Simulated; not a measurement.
# V2Cl4, r2SCAN: a self-consistent calculation at fixed positions

Program: an electronic-structure code (development build), plane waves with its own PAW datasets. The cell is a known structure type with other elements put in, at an estimated volume. It was generated, and needn't be a real material.

## Input

Lengths are in Å, energies in eV and positions fractional. Keys for the starting density, mixing and convergence are left out.

```yaml
crystal:
  lattice:
    - [6.759241, 0.0, 0.0]
    - [0.0, 6.081377, 0.0]
    - [0.0, 0.0, 3.552659]
  atoms:
    - { symbol: V, position: [0.0, 0.0, 0.0] }
    - { symbol: V, position: [0.5, 0.5, 0.5] }
    - { symbol: Cl, position: [0.359, 0.27, 0.0] }
    - { symbol: Cl, position: [0.641, 0.73, 0.0] }
    - { symbol: Cl, position: [0.859, 0.23, 0.5] }
    - { symbol: Cl, position: [0.141, 0.77, 0.5] }
kpoints:
  mp_grid: { grid: [3, 3, 5], shift: [0.5, 0.0, 0.5] }
magnetization:
  spin_polarized: false
scf:
  occupations: { method: fermi_dirac }
  lower_state_search: "off"
hamiltonian:
  pseudopotentials: { kind: paw }
  xc: r2scan
basis:
  ecutwfc: 500
```

## Result

- Free energy: -10173.0774 eV per cell, -1695.5129 eV per atom (its zero depends on the PAW datasets)
- Energy extrapolated to zero smearing: -10172.8632 eV per cell
- Valence electrons: 54
- k-points at the start of the run: 12
- Spin: not polarised

Electrons near each atom are the smooth valence density's integral over a sphere (radii in Å: V 1.40, Cl 1.28). The spheres may overlap, only waves up to 11 Å⁻¹ are summed, and the values aren't ionic charges.

| Atom | Electrons |
|---|---|
| V 1 | 11.79 |
| V 2 | 11.79 |
| Cl 3 | 6.25 |
| Cl 4 | 6.25 |
| Cl 5 | 6.25 |
| Cl 6 | 6.25 |

Long-wave Fourier components of the smooth valence density, as the integral over the cell of the density times exp(-iG·r), in electrons:

| h k l | d, Å | Re | Im |
|---|---|---|---|
| 1 1 0 | 4.521 | 22.1 | 0.00 |
| 1 -1 0 | 4.521 | 22.1 | 0.00 |
| 2 0 0 | 3.380 | 14.8 | 0.00 |
| 1 0 1 | 3.145 | 7.56 | 0.00 |
| 1 0 -1 | 3.145 | 7.56 | 0.00 |
| 0 1 1 | 3.068 | 14.9 | 0.00 |
| 0 1 -1 | 3.068 | 14.9 | 0.00 |
| 0 2 0 | 3.041 | 3.04 | 0.00 |
| 2 1 0 | 2.954 | 13.3 | 0.00 |
| 2 -1 0 | 2.954 | -13.3 | 0.00 |
| 1 1 1 | 2.793 | -9.53 | 0.00 |
| 1 1 -1 | 2.793 | -9.53 | 0.00 |
| 1 -1 1 | 2.793 | 9.53 | 0.00 |
| 1 -1 -1 | 2.793 | 9.53 | 0.00 |

This state isn't known to be the ground state.
